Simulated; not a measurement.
# Hf8C8H, a composed functional: a self-consistent calculation at fixed positions

Program: an electronic-structure code (development build), plane waves with its own PAW datasets. The cell is a crystal's, with a point defect. It was generated, and needn't be a real material.

## Input

Lengths are in Å, energies in eV and positions fractional. Keys for the starting density, mixing and convergence are left out.

```yaml
crystal:
  lattice:
    - [-2.121569, 4.398873, 2.24753]
    - [4.480614, -0.012703, 4.757942]
    - [2.145147, 4.435153, -2.296514]
  atoms:
    - { symbol: Hf, position: [0.009449, 0.004074, 0.997737] }
    - { symbol: Hf, position: [0.012667, 0.512515, 0.980966] }
    - { symbol: Hf, position: [0.506483, 0.490665, 0.48488] }
    - { symbol: Hf, position: [0.519128, 0.770075, 0.977696] }
    - { symbol: Hf, position: [0.495076, 0.97605, 0.465326] }
    - { symbol: Hf, position: [0.46453, 0.254551, 0.019066] }
    - { symbol: Hf, position: [0.007457, 0.260138, 0.522455] }
    - { symbol: Hf, position: [0.990433, 0.754832, 0.506346] }
    - { symbol: C, position: [0.277985, 0.503361, 0.238479] }
    - { symbol: C, position: [0.242356, 0.996585, 0.244546] }
    - { symbol: C, position: [0.739532, 0.75459, 0.249675] }
    - { symbol: C, position: [0.758396, 0.996782, 0.726761] }
    - { symbol: C, position: [0.726593, 0.251244, 0.253544] }
    - { symbol: C, position: [0.792895, 0.508927, 0.773145] }
    - { symbol: C, position: [0.25037, 0.223164, 0.750598] }
    - { symbol: C, position: [0.250971, 0.774923, 0.748079] }
    - { symbol: H, position: [0.443604, 0.252171, 0.337464] }
kpoints:
  mp_grid: { grid: [4, 3, 4], shift: [0.5, 0.5, 0.5] }
magnetization:
  spin_polarized: false
scf:
  occupations: { method: gaussian, width: 0.1354 }
  lower_state_search: "off"
hamiltonian:
  pseudopotentials: { kind: paw }
  xc: { exchange: rpbe, correlation: none }
basis:
  ecutwfc: 420
```

## Result

- Free energy: -126910.8209 eV per cell, -7465.3424 eV per atom (its zero depends on the PAW datasets)
- Energy extrapolated to zero smearing: -126910.8089 eV per cell
- Valence electrons: 241
- k-points at the start of the run: 24
- Spin: not polarised

Electrons near each atom are the smooth valence density's integral over a sphere (radii in Å: Hf 1.40, C 1.06, H 0.66). The spheres may overlap, only waves up to 11 Å⁻¹ are summed, and the values aren't ionic charges.

| Atom | Electrons |
|---|---|
| Hf 1 | 24.75 |
| Hf 2 | 24.78 |
| Hf 3 | 24.69 |
| Hf 4 | 24.69 |
| Hf 5 | 24.94 |
| Hf 6 | 24.89 |
| Hf 7 | 24.63 |
| Hf 8 | 24.69 |
| C 9 | 4.18 |
| C 10 | 4.24 |
| C 11 | 4.25 |
| C 12 | 4.12 |
| C 13 | 4.14 |
| C 14 | 4.30 |
| C 15 | 4.19 |
| C 16 | 4.19 |
| H 17 | 0.87 |

Long-wave Fourier components of the smooth valence density, as its integral over the cell times exp(-iG·r), in electrons:

| h k l | d, Å | Re | Im |
|---|---|---|---|
| 0 1 0 | 6.523 | 2.63 | 2.85 |
| 0 0 1 | 5.114 | 0.18 | -0.21 |
| 1 0 0 | 5.059 | -0.31 | -5.23 |
| 1 0 1 | 4.417 | 0.19 | 9.74 |
| 0 1 -1 | 4.131 | 6.03 | 2.65 |
| 1 1 0 | 4.094 | -11.8 | -1.40 |
| 0 1 1 | 3.926 | -1.20 | -4.04 |
| 1 -1 0 | 3.908 | 6.87 | -1.41 |
| 1 -1 1 | 3.663 | -3.66 | -2.28 |
| 1 1 1 | 3.651 | 1.26 | 1.76 |
| 0 2 0 | 3.262 | -0.75 | 12.9 |
| 1 0 -1 | 3.111 | 1.35 | -18.0 |
| 1 1 -1 | 2.877 | -11.9 | 4.36 |
| 0 2 -1 | 2.818 | 0.88 | -2.97 |

This state isn't known to be the ground state.
